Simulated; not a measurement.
# Pr2N2, r2SCAN: a self-consistent calculation at fixed positions

Program: an electronic-structure code (development build), plane waves with its own PAW datasets. The cell is disordered. It was generated, and needn't be a real material.

## Input

Lengths are in Å, energies in eV and positions fractional. Keys for the starting density, mixing and convergence are left out.

```yaml
crystal:
  lattice:
    - [3.669591, -0.424381, 0.099786]
    - [0.662268, 4.2892, 0.152931]
    - [-0.660467, 1.094757, 4.373226]
  atoms:
    - { symbol: Pr, position: [0.801471, 0.251489, 0.130879] }
    - { symbol: Pr, position: [0.398539, 0.672776, 0.483304] }
    - { symbol: "N", position: [0.886968, 0.79909, 0.881206] }
    - { symbol: "N", position: [0.271255, 0.975592, 0.950783] }
kpoints:
  mp_grid: { grid: [5, 4, 4], shift: [0.5, 0.0, 0.5] }
magnetization:
  spin_polarized: false
scf:
  occupations: { method: cold, width: 0.0137 }
  lower_state_search: standard
hamiltonian:
  pseudopotentials: { kind: paw }
  xc: r2scan
basis:
  ecutwfc: 500
```

## Result

- Free energy: -14664.6214 eV per cell, -3666.1553 eV per atom (its zero depends on the PAW datasets)
- Energy extrapolated to zero smearing: -14664.6214 eV per cell
- Valence electrons: 36
- k-points at the start of the run: 40
- Spin: not polarised

Electrons near each atom are the smooth valence density's integral over a sphere (radii in Å: Pr 1.40, N 1.02). The spheres may overlap, only waves up to 11 Å⁻¹ are summed, and the values aren't ionic charges.

| Atom | Electrons |
|---|---|
| Pr 1 | 10.66 |
| Pr 2 | 10.60 |
| N 3 | 4.73 |
| N 4 | 4.77 |

Long-wave Fourier components of the smooth valence density, as the integral over the cell of the density times exp(-iG·r), in electrons:

| h k l | d, Å | Re | Im |
|---|---|---|---|
| 0 0 1 | 4.356 | 4.43 | -2.95 |
| 0 1 0 | 4.193 | 1.50 | 3.59 |
| 1 0 0 | 3.645 | -1.10 | 1.25 |
| 0 1 1 | 3.505 | 0.57 | -5.22 |
| 1 0 -1 | 3.046 | 4.21 | 4.76 |
| 1 1 0 | 2.864 | 8.14 | -4.36 |
| 0 1 -1 | 2.694 | 10.9 | -6.59 |
| 1 -1 0 | 2.650 | -3.39 | 1.46 |
| 1 -1 -1 | 2.611 | -4.51 | -11.8 |
| 1 0 1 | 2.598 | 8.00 | 4.89 |
| 1 1 1 | 2.450 | -3.92 | -3.95 |
| 1 1 -1 | 2.340 | 0.15 | 3.56 |
| 0 0 2 | 2.178 | 4.68 | 1.19 |
| 0 1 2 | 2.175 | -5.48 | 5.02 |

This state isn't known to be the ground state. Spin polarisation was switched off, and a magnetic state may lie much lower.
